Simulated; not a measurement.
# NdBi2O4Cl, PBE: a self-consistent calculation at fixed positions

Program: an electronic-structure code (development build), plane waves with its own PAW datasets. The cell is strained, with displaced atoms. It was generated, and needn't be a real material.

## Input

Lengths are in Å, energies in eV and positions fractional. Keys for the starting density, mixing and convergence are left out.

```yaml
crystal:
  lattice:
    - [4.024991, 0.055775, 0.024113]
    - [0.055775, 3.984867, -0.035486]
    - [0.055459, -0.081617, 9.096808]
  atoms:
    - { symbol: Nd, position: [0.970592, 0.957352, 0.972466] }
    - { symbol: Bi, position: [0.511436, 0.492423, 0.701058] }
    - { symbol: Bi, position: [0.513216, 0.502078, 0.292079] }
    - { symbol: O, position: [0.484018, 0.988748, 0.802207] }
    - { symbol: O, position: [0.01537, 0.515972, 0.833455] }
    - { symbol: O, position: [0.470972, 0.959981, 0.172995] }
    - { symbol: O, position: [0.987705, 0.463386, 0.183153] }
    - { symbol: Cl, position: [0.986409, 0.991146, 0.480024] }
kpoints:
  mp_grid: { grid: [5, 5, 2], shift: [0.5, 0.0, 0.5] }
magnetization:
  spin_polarized: false
scf:
  occupations: { method: fermi_dirac }
  lower_state_search: "off"
hamiltonian:
  pseudopotentials: { kind: paw }
  xc: pbe
basis:
  ecutwfc: 420
```

## Result

- Free energy: -35476.0413 eV per cell, -4434.5052 eV per atom (its zero depends on the PAW datasets)
- Energy extrapolated to zero smearing: -35475.7274 eV per cell
- Valence electrons: 75
- k-points at the start of the run: 25
- Spin: not polarised

Electrons near each atom are the smooth valence density's integral over a sphere (radii in Å: Nd 1.40, Bi 1.40, O 0.95, Cl 1.28). The spheres may overlap, only waves up to 11 Å⁻¹ are summed, and the values aren't ionic charges.

| Atom | Electrons |
|---|---|
| Nd 1 | 11.47 |
| Bi 2 | 12.67 |
| Bi 3 | 12.73 |
| O 4 | 5.68 |
| O 5 | 5.68 |
| O 6 | 5.60 |
| O 7 | 5.61 |
| Cl 8 | 6.18 |

Long-wave Fourier components of the smooth valence density, as its integral over the cell times exp(-iG·r), in electrons:

| h k l | d, Å | Re | Im |
|---|---|---|---|
| 0 0 1 | 9.095 | 8.10 | 1.14 |
| 0 0 2 | 4.548 | -17.7 | 3.22 |
| 1 0 0 | 4.024 | -6.33 | 2.01 |
| 0 1 0 | 3.983 | -6.57 | 3.22 |
| 1 0 1 | 3.697 | 9.85 | 0.33 |
| 0 1 -1 | 3.673 | 8.59 | 0.95 |
| 1 0 -1 | 3.663 | 9.14 | -0.29 |
| 0 1 1 | 3.625 | 7.45 | 3.99 |
| 1 0 2 | 3.032 | 23.4 | 6.34 |
| 0 0 3 | 3.032 | -2.88 | 2.16 |
| 0 1 -2 | 3.024 | 23.1 | -0.44 |
| 1 0 -2 | 2.995 | 23.5 | -3.81 |
| 0 1 2 | 2.970 | 20.0 | 3.60 |
| 1 1 0 | 2.871 | 6.96 | -0.76 |

This state isn't known to be the ground state.
